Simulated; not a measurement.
# Se, HSE06: a self-consistent calculation at fixed positions

Program: an electronic-structure code (development build), plane waves with its own PAW datasets. The system is an isolated atom, molecule or cluster in a periodic box.

## Input

Lengths are in Å, energies in eV and positions fractional. Keys for the starting density, mixing and convergence are left out.

```yaml
crystal:
  lattice:
    - [7.98942, 0.0, 0.0]
    - [0.0, 8.266115, 0.0]
    - [0.0, 0.0, 8.280728]
  atoms:
    - { symbol: Se, position: [0.5, 0.5, 0.5], spin: 2.0 }
kpoints:
  mp_grid: { grid: [1, 1, 1], shift: [0, 0, 0] }
magnetization:
  spin_polarized: true
scf:
  occupations: { method: fermi_dirac }
hamiltonian:
  pseudopotentials: { kind: paw }
  xc: hse06
basis:
  ecutwfc: 420
```

## Result

- Free energy: -5468.0907 eV per cell, -5468.0907 eV per atom (its zero depends on the PAW datasets)
- Energy extrapolated to zero smearing: -5468.0906 eV per cell
- Valence electrons: 16
- k-points at the start of the run: 1
- Spin: collinear
- Total spin moment of the cell: about 2.0 μB

Electrons near each atom are the smooth valence density's integral over a sphere (radii in Å: Se 1.40). The spheres may overlap, only waves up to 11 Å⁻¹ are summed, and the values aren't ionic charges. The spin moments are the program's own, from other spheres that don't overlap.

| Atom | Electrons | Spin moment, μB |
|---|---|---|
| Se 1 | 14.48 | 2.00 |

Long-wave Fourier components of the smooth valence density, as its integral over the cell times exp(-iG·r), in electrons:

| h k l | d, Å | Re | Im |
|---|---|---|---|
| 0 0 1 | 8.281 | -15.0 | 0.00 |
| 0 1 0 | 8.266 | -15.0 | 0.00 |
| 1 0 0 | 7.989 | -15.0 | 0.00 |
| 0 1 1 | 5.850 | 14.0 | 0.00 |
| 0 1 -1 | 5.850 | 14.3 | 0.00 |
| 1 0 1 | 5.750 | 14.1 | 0.00 |
| 1 0 -1 | 5.750 | 14.1 | 0.00 |
| 1 1 0 | 5.745 | 14.1 | 0.00 |
| 1 -1 0 | 5.745 | 14.1 | 0.00 |
| 1 1 1 | 4.720 | -13.2 | 0.00 |
| 1 1 -1 | 4.720 | -13.5 | 0.00 |
| 1 -1 1 | 4.720 | -13.5 | 0.00 |
| 1 -1 -1 | 4.720 | -13.2 | 0.00 |
| 0 0 2 | 4.140 | 12.6 | 0.00 |

This state isn't known to be the ground state.
